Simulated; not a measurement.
# Pb2CoTeO6, PBE with spin-orbit coupling: a self-consistent calculation at fixed positions

Program: an electronic-structure code (development build), plane waves with its own PAW datasets. The cell is strained, with displaced atoms. It was generated, and needn't be a real material.

## Input

Lengths are in Å, energies in eV and positions fractional. Keys for the starting density, mixing and convergence are left out.

```yaml
crystal:
  lattice:
    - [-2.773687, 2.860911, 3.923077]
    - [2.999271, -2.683791, 3.957357]
    - [2.806651, 2.716755, -3.797797]
  atoms:
    - { symbol: Pb, position: [0.226312, 0.750238, 0.475741] }
    - { symbol: Pb, position: [0.713393, 0.31564, 0.517557] }
    - { symbol: Co, position: [0.96589, 0.016889, 0.962178] }
    - { symbol: Te, position: [0.557894, 0.478138, 0.064] }
    - { symbol: O, position: [0.208142, 0.219254, 0.452579] }
    - { symbol: O, position: [0.219793, 0.750276, 0.991109] }
    - { symbol: O, position: [0.797705, 0.722801, 0.529806] }
    - { symbol: O, position: [0.813858, 0.311793, 0.057797] }
    - { symbol: O, position: [0.248913, 0.285019, 2.7e-05] }
    - { symbol: O, position: [0.775584, 0.69594, 0.995504] }
kpoints:
  mp_grid: { grid: [4, 4, 5], shift: [0.5, 0.0, 0.5] }
magnetization:
  noncollinear: true
  spin_orbit: true
scf:
  occupations: { method: fermi_dirac }
hamiltonian:
  pseudopotentials: { kind: paw_fr }
  xc: pbe
basis:
  ecutwfc: 420
```

## Result

- Free energy: -39392.6673 eV per cell, -3939.2667 eV per atom (its zero depends on the PAW datasets)
- Energy extrapolated to zero smearing: -39392.5929 eV per cell
- Valence electrons: 97
- k-points at the start of the run: 40
- Spin: spinor wavefunctions, with every site's spin moment under 0.01 μB

Electrons near each atom are the smooth valence density's integral over a sphere (radii in Å: Pb 1.40, Co 1.39, Te 1.40, O 0.95). The spheres may overlap, only waves up to 11 Å⁻¹ are summed, and the values aren't ionic charges.

| Atom | Electrons |
|---|---|
| Pb 1 | 11.84 |
| Pb 2 | 11.99 |
| Co 3 | 17.24 |
| Te 4 | 15.52 |
| O 5 | 5.52 |
| O 6 | 5.51 |
| O 7 | 5.81 |
| O 8 | 5.94 |
| O 9 | 5.76 |
| O 10 | 5.68 |

Long-wave Fourier components of the smooth valence density, as its integral over the cell times exp(-iG·r), in electrons:

| h k l | d, Å | Re | Im |
|---|---|---|---|
| 0 1 0 | 4.797 | -6.55 | -2.09 |
| 1 0 0 | 4.646 | 9.07 | 6.63 |
| 1 0 -1 | 4.548 | 7.49 | -0.25 |
| 0 1 -1 | 4.455 | 4.69 | -10.9 |
| 0 0 1 | 4.038 | 15.4 | -3.47 |
| 1 -1 0 | 3.999 | 15.1 | -12.1 |
| 1 1 -1 | 3.933 | 15.9 | 0.84 |
| 1 1 0 | 2.923 | 25.8 | -4.50 |
| 1 -1 -1 | 2.899 | 24.8 | 3.90 |
| 0 2 -1 | 2.813 | 22.3 | -1.67 |
| 2 0 -1 | 2.795 | 24.5 | 5.36 |
| 1 -1 1 | 2.787 | 20.5 | 5.71 |
| 1 1 -2 | 2.722 | 23.3 | -0.47 |
| 0 1 1 | 2.506 | 0.44 | 3.15 |

A later search on this cell and these settings reached a state 6.0 meV per atom lower, so the state above isn't the ground state.
